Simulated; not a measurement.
# Be2, PBE: a self-consistent calculation at fixed positions

Program: an electronic-structure code (development build), plane waves with its own PAW datasets. The cell is a known structure type with other elements put in, then strained and with its atoms displaced. It was generated, and needn't be a real material.

## Input

Lengths are in Å, energies in eV and positions fractional. Keys for the starting density, mixing and convergence are left out.

```yaml
crystal:
  lattice:
    - [2.512642, -0.008831, 0.039562]
    - [-0.008831, 2.462963, -0.026544]
    - [0.039562, -0.026544, 2.532775]
  atoms:
    - { symbol: Be, position: [0.45922, 0.515454, 0.518454] }
    - { symbol: Be, position: [0.942573, 0.972994, 0.027499] }
kpoints:
  mp_grid: { grid: [7, 7, 7], shift: [0.5, 0.5, 0.0] }
magnetization:
  spin_polarized: false
scf:
  occupations: { method: fermi_dirac }
  lower_state_search: "off"
hamiltonian:
  pseudopotentials: { kind: paw }
  xc: pbe
basis:
  ecutwfc: 420
```

## Result

- Free energy: -185.2621 eV per cell, -92.6311 eV per atom (its zero depends on the PAW datasets)
- Energy extrapolated to zero smearing: -185.2591 eV per cell
- Valence electrons: 4
- k-points at the start of the run: 172
- Spin: not polarised

Electrons near each atom are the smooth valence density's integral over a sphere (radii in Å: Be 1.31). The spheres may overlap, only waves up to 11 Å⁻¹ are summed, and the values aren't ionic charges.

| Atom | Electrons |
|---|---|
| Be 1 | 2.41 |
| Be 2 | 2.41 |

Long-wave Fourier components of the smooth valence density, as its integral over the cell times exp(-iG·r), in electrons:

| h k l | d, Å | Re | Im |
|---|---|---|---|
| 0 0 1 | 2.531 | 0.00 | -0.03 |
| 1 0 0 | 2.512 | -0.02 | 0.05 |
| 0 1 0 | 2.462 | 0.00 | 0.12 |
| 1 0 1 | 1.812 | -0.03 | -0.01 |
| 0 1 -1 | 1.784 | -0.05 | -0.01 |
| 1 -1 0 | 1.764 | -0.07 | -0.02 |
| 1 0 -1 | 1.756 | -0.07 | -0.04 |
| 1 1 0 | 1.753 | -0.08 | -0.03 |
| 0 1 1 | 1.747 | -0.08 | 0.01 |
| 1 1 -1 | 1.436 | 0.01 | -0.02 |
| 0 0 2 | 1.266 | -0.07 | 0.02 |
| 2 0 0 | 1.256 | -0.06 | -0.05 |
| 0 2 0 | 1.231 | -0.07 | -0.01 |
| 1 -1 2 | 1.047 | -0.04 | 0.00 |

This state isn't known to be the ground state.
